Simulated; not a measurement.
# HgF2, PBEsol: a self-consistent calculation at fixed positions

Program: an electronic-structure code (development build), plane waves with its own PAW datasets. The cell is strained, with displaced atoms. It was generated, and needn't be a real material.

## Input

Lengths are in Å, energies in eV and positions fractional. Keys for the starting density, mixing and convergence are left out.

```yaml
crystal:
  lattice:
    - [-0.005366, 2.803016, 2.866576]
    - [2.780991, 0.041385, 2.819826]
    - [2.835894, 2.811168, -0.013518]
  atoms:
    - { symbol: Hg, position: [0.031671, 0.985882, 0.979602] }
    - { symbol: F, position: [0.29457, 0.267307, 0.220534] }
    - { symbol: F, position: [0.713977, 0.772862, 0.740603] }
kpoints:
  mp_grid: { grid: [6, 6, 6], shift: [0.0, 0.0, 0.5] }
magnetization:
  spin_polarized: false
scf:
  occupations: { method: fermi_dirac }
  lower_state_search: "off"
hamiltonian:
  pseudopotentials: { kind: paw }
  xc: pbesol
basis:
  ecutwfc: 420
```

## Result

- Free energy: -15267.3908 eV per cell, -5089.1303 eV per atom (its zero depends on the PAW datasets)
- Energy extrapolated to zero smearing: -15267.3903 eV per cell
- Valence electrons: 34
- k-points at the start of the run: 108
- Spin: not polarised

Electrons near each atom are the smooth valence density's integral over a sphere (radii in Å: Hg 1.40, F 0.96). The spheres may overlap, only waves up to 11 Å⁻¹ are summed, and the values aren't ionic charges.

| Atom | Electrons |
|---|---|
| Hg 1 | 18.29 |
| F 2 | 6.62 |
| F 3 | 6.62 |

Long-wave Fourier components of the smooth valence density, as its integral over the cell times exp(-iG·r), in electrons:

| h k l | d, Å | Re | Im |
|---|---|---|---|
| 0 0 1 | 3.280 | 13.9 | 1.79 |
| 1 0 0 | 3.267 | 10.2 | -2.54 |
| 1 1 1 | 3.260 | 15.2 | 0.17 |
| 0 1 0 | 3.196 | 13.2 | 1.12 |
| 1 1 0 | 2.849 | 1.67 | 0.26 |
| 0 1 1 | 2.810 | 1.04 | 2.58 |
| 1 0 1 | 2.786 | 1.45 | -1.81 |
| 1 0 -1 | 2.023 | 15.1 | -3.71 |
| 2 1 1 | 2.004 | 15.0 | -1.84 |
| 1 1 2 | 1.996 | 15.5 | 1.85 |
| 0 1 -1 | 1.980 | 15.3 | -2.21 |
| 1 2 1 | 1.980 | 15.3 | -0.38 |
| 1 -1 0 | 1.961 | 14.8 | -1.45 |
| 2 1 0 | 1.726 | 8.80 | -2.41 |

This state isn't known to be the ground state.
